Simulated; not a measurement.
# PGe, a composed functional: a self-consistent calculation at fixed positions

Program: an electronic-structure code (development build), plane waves with its own PAW datasets. The cell is a known structure type with other elements put in, then strained and with its atoms displaced. It was generated, and needn't be a real material.

## Input

Lengths are in Å, energies in eV and positions fractional. Keys for the starting density, mixing and convergence are left out.

```yaml
crystal:
  lattice:
    - [0.006675, 3.392878, -0.078013]
    - [3.629395, 0.006675, -0.144925]
    - [1.931791, 1.761011, -2.943188]
  atoms:
    - { symbol: P, position: [0.402162, 0.385652, 0.188302] }
    - { symbol: Ge, position: [0.988071, 0.985272, 0.015038] }
kpoints:
  mp_grid: { grid: [4, 4, 4], shift: [0, 0, 0] }
magnetization:
  spin_polarized: false
scf:
  occupations: { method: fermi_dirac }
hamiltonian:
  pseudopotentials: { kind: paw }
  xc: { exchange: pbe, correlation: pbe, exx: { coeff: 0.379 } }
basis:
  ecutwfc: 420
```

## Result

The hybrid ran on the mesh above. Its free energy and density were then corrected to a 6×6×6 mesh, by adding the change that a PBE run showed between the two meshes.

- Free energy: -5052.6011 eV per cell, -2526.3005 eV per atom (its zero depends on the PAW datasets)
- Valence electrons: 19
- k-points at the start of the run: 36
- Spin: not polarised

Electrons near each atom are the smooth valence density's integral over a sphere (radii in Å: P 1.39, Ge 1.40). The spheres may overlap, only waves up to 11 Å⁻¹ are summed, and the values aren't ionic charges.

| Atom | Electrons |
|---|---|
| P 1 | 4.66 |
| Ge 2 | 13.00 |

Long-wave Fourier components of the smooth valence density, as its integral over the cell times exp(-iG·r), in electrons:

| h k l | d, Å | Re | Im |
|---|---|---|---|
| 0 1 1 | 3.165 | 8.12 | 0.89 |
| 1 0 1 | 2.965 | 8.11 | 0.75 |
| 0 1 0 | 2.943 | 8.20 | -0.22 |
| 1 0 0 | 2.851 | 8.05 | -0.20 |
| 0 0 1 | 2.823 | 9.84 | -2.34 |
| 1 1 1 | 2.476 | 9.51 | 0.77 |
| 1 -1 0 | 2.473 | 9.55 | -0.25 |
| 1 1 2 | 1.947 | 7.23 | -0.34 |
| 1 -1 -1 | 1.881 | 6.94 | 0.64 |
| 1 -1 1 | 1.840 | 6.77 | -0.83 |
| 0 2 1 | 1.810 | 6.72 | 0.61 |
| 1 1 0 | 1.786 | 6.54 | 1.10 |
| 0 1 2 | 1.727 | 6.33 | -0.73 |
| 2 0 1 | 1.695 | 6.21 | 0.35 |

This state isn't known to be the ground state.
